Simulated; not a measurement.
# La2Pd4, PBE: a self-consistent calculation at fixed positions

Program: an electronic-structure code (development build), plane waves with its own PAW datasets. The cell is a known structure type with other elements put in, then strained and with its atoms displaced. It was generated, and needn't be a real material.

## Input

Lengths are in Å, energies in eV and positions fractional. Keys for the starting density, mixing and convergence are left out.

```yaml
crystal:
  lattice:
    - [0.007676, 3.89411, 3.885306]
    - [3.890605, 0.019167, 3.873815]
    - [3.900146, 3.89216, 0.009626]
  atoms:
    - { symbol: La, position: [0.000383, 0.021593, 0.997608] }
    - { symbol: La, position: [0.238423, 0.275203, 0.268754] }
    - { symbol: Pd, position: [0.656474, 0.625833, 0.612738] }
    - { symbol: Pd, position: [0.153167, 0.622857, 0.64312] }
    - { symbol: Pd, position: [0.650108, 0.613742, 0.109232] }
    - { symbol: Pd, position: [0.641713, 0.107003, 0.620632] }
kpoints:
  mp_grid: { grid: [4, 4, 4], shift: [0.5, 0.0, 0.5] }
magnetization:
  spin_polarized: false
scf:
  occupations: { method: fermi_dirac }
  lower_state_search: "off"
hamiltonian:
  pseudopotentials: { kind: paw }
  xc: pbe
basis:
  ecutwfc: 420
```

## Result

- Free energy: -40396.0703 eV per cell, -6732.6784 eV per atom (its zero depends on the PAW datasets)
- Energy extrapolated to zero smearing: -40396.0227 eV per cell
- Valence electrons: 94
- k-points at the start of the run: 32
- Spin: not polarised

Electrons near each atom are the smooth valence density's integral over a sphere (radii in Å: La 1.40, Pd 1.40). The spheres may overlap, only waves up to 11 Å⁻¹ are summed, and the values aren't ionic charges.

| Atom | Electrons |
|---|---|
| La 1 | 8.31 |
| La 2 | 8.31 |
| Pd 3 | 17.41 |
| Pd 4 | 17.38 |
| Pd 5 | 17.40 |
| Pd 6 | 17.39 |

Long-wave Fourier components of the smooth valence density, as its integral over the cell times exp(-iG·r), in electrons:

| h k l | d, Å | Re | Im |
|---|---|---|---|
| 1 1 1 | 4.498 | -13.5 | -13.7 |
| 1 0 0 | 4.486 | -10.4 | 16.8 |
| 0 0 1 | 4.483 | -13.7 | 15.3 |
| 0 1 0 | 4.468 | -14.9 | 13.7 |
| 0 1 1 | 3.892 | -4.48 | 0.66 |
| 1 0 1 | 3.884 | 2.06 | -0.12 |
| 1 1 0 | 3.875 | -1.87 | -0.14 |
| 1 1 2 | 2.755 | 5.77 | -5.57 |
| 2 1 1 | 2.750 | 8.20 | 5.03 |
| 1 0 -1 | 2.746 | 6.49 | -0.36 |
| 1 2 1 | 2.745 | 6.16 | -4.17 |
| 1 -1 0 | 2.743 | 6.52 | 1.08 |
| 0 1 -1 | 2.736 | 6.50 | -0.78 |
| 1 2 2 | 2.349 | 18.8 | -11.5 |

This state isn't known to be the ground state.
